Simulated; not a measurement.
# CNBOH6, B3LYP5: a self-consistent calculation at fixed positions

Program: an electronic-structure code (development build), plane waves with its own PAW datasets. The system is an isolated atom, molecule or cluster in a periodic box.

## Input

Lengths are in Å, energies in eV and positions fractional. Keys for the starting density, mixing and convergence are left out.

```yaml
crystal:
  lattice:
    - [12.803328, 0.0, 0.0]
    - [0.0, 15.380342, 0.0]
    - [0.0, 0.0, 13.586276]
  atoms:
    - { symbol: C, position: [0.501334911, 0.409441526, 0.463178877] }
    - { symbol: "N", position: [0.42502358, 0.460997599, 0.513602798] }
    - { symbol: B, position: [0.482158115, 0.556978436, 0.532023515] }
    - { symbol: O, position: [0.457516099, 0.622341539, 0.465861643] }
    - { symbol: H, position: [0.485495707, 0.351824134, 0.448150625] }
    - { symbol: H, position: [0.5773618, 0.404017789, 0.513560073] }
    - { symbol: H, position: [0.518326677, 0.448647469, 0.398282475] }
    - { symbol: H, position: [0.4226382, 0.433469236, 0.591400324] }
    - { symbol: H, position: [0.535641908, 0.568057795, 0.601717525] }
    - { symbol: H, position: [0.509181207, 0.648175866, 0.445543685] }
kpoints:
  mp_grid: { grid: [1, 1, 1], shift: [0, 0, 0] }
magnetization:
  spin_polarized: false
scf:
  occupations: { method: fixed }
hamiltonian:
  pseudopotentials: { kind: paw }
  xc: b3lyp5
basis:
  ecutwfc: 420
```

## Result

- Free energy: -1456.6194 eV per cell, -145.6619 eV per atom (its zero depends on the PAW datasets)
- Valence electrons: 24
- k-points at the start of the run: 1
- Spin: not polarised

Electrons near each atom are the smooth valence density's integral over a sphere (radii in Å: C 1.06, N 1.02, B 1.15, O 0.95, H 0.66). The spheres may overlap, only waves up to 11 Å⁻¹ are summed, and the values aren't ionic charges.

| Atom | Electrons |
|---|---|
| C 1 | 4.84 |
| N 2 | 5.25 |
| B 3 | 3.78 |
| O 4 | 6.13 |
| H 5 | 1.12 |
| H 6 | 0.79 |
| H 7 | 0.89 |
| H 8 | 0.79 |
| H 9 | 0.81 |
| H 10 | 1.53 |

Long-wave Fourier components of the smooth valence density, as its integral over the cell times exp(-iG·r), in electrons:

| h k l | d, Å | Re | Im |
|---|---|---|---|
| 0 1 0 | 15.380 | -19.8 | 0.94 |
| 0 0 1 | 13.586 | -22.5 | -1.23 |
| 1 0 0 | 12.803 | -22.3 | -3.96 |
| 0 1 1 | 10.182 | 18.7 | -0.29 |
| 0 1 -1 | 10.182 | 18.4 | -1.53 |
| 1 1 0 | 9.840 | 18.9 | 2.38 |
| 1 -1 0 | 9.840 | 17.6 | 4.42 |
| 1 0 1 | 9.318 | 20.8 | 5.10 |
| 1 0 -1 | 9.318 | 20.9 | 2.55 |
| 1 1 1 | 7.969 | -17.9 | -3.39 |
| 1 1 -1 | 7.969 | -17.6 | -1.22 |
| 1 -1 1 | 7.969 | -16.5 | -4.56 |
| 1 -1 -1 | 7.969 | -16.5 | -3.99 |
| 0 2 0 | 7.690 | 9.75 | -0.40 |

This state isn't known to be the ground state.
